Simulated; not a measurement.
# AsBi, r2SCAN: a self-consistent calculation at fixed positions

Program: an electronic-structure code (development build), plane waves with its own PAW datasets. The cell is a known structure type with other elements put in, at an estimated volume. It was generated, and needn't be a real material.

## Input

Lengths are in Å, energies in eV and positions fractional. Keys for the starting density, mixing and convergence are left out.

```yaml
crystal:
  lattice:
    - [0.0, 3.142714, 3.142714]
    - [3.142714, 0.0, 3.142714]
    - [3.142714, 3.142714, 0.0]
  atoms:
    - { symbol: As, position: [0.25, 0.25, 0.25] }
    - { symbol: Bi, position: [0.0, 0.0, 0.0] }
kpoints:
  mp_grid: { grid: [5, 5, 5], shift: [0.0, 0.0, 0.0] }
magnetization:
  spin_polarized: false
scf:
  occupations: { method: gaussian, width: 0.0271 }
  lower_state_search: "off"
hamiltonian:
  pseudopotentials: { kind: paw }
  xc: r2scan
basis:
  ecutwfc: 500
```

## Result

- Free energy: -17274.8098 eV per cell, -8637.4049 eV per atom (its zero depends on the PAW datasets)
- Energy extrapolated to zero smearing: -17274.8083 eV per cell
- Valence electrons: 30
- k-points at the start of the run: 10
- Spin: not polarised

Electrons near each atom are the smooth valence density's integral over a sphere (radii in Å: As 1.40, Bi 1.40). The spheres may overlap, only waves up to 11 Å⁻¹ are summed, and the values aren't ionic charges.

| Atom | Electrons |
|---|---|
| As 1 | 14.13 |
| Bi 2 | 12.88 |

Long-wave Fourier components of the smooth valence density, as its integral over the cell times exp(-iG·r), in electrons:

| h k l | d, Å | Re | Im |
|---|---|---|---|
| 0 0 1 | 3.629 | 9.38 | -11.3 |
| 0 1 0 | 3.629 | 9.38 | -11.3 |
| 1 0 0 | 3.629 | 9.38 | -11.3 |
| 1 1 1 | 3.629 | 9.38 | 11.3 |
| 0 1 1 | 3.143 | -2.09 | 0.00 |
| 1 0 1 | 3.143 | -2.09 | 0.00 |
| 1 1 0 | 3.143 | -2.09 | 0.00 |
| 0 1 -1 | 2.222 | 13.2 | 0.00 |
| 1 0 -1 | 2.222 | 13.2 | 0.00 |
| 1 1 2 | 2.222 | 13.2 | 0.00 |
| 1 2 1 | 2.222 | 13.2 | 0.00 |
| 1 -1 0 | 2.222 | 13.2 | 0.00 |
| 2 1 1 | 2.222 | 13.2 | 0.00 |
| 0 1 2 | 1.895 | 3.93 | 6.71 |

This state isn't known to be the ground state.
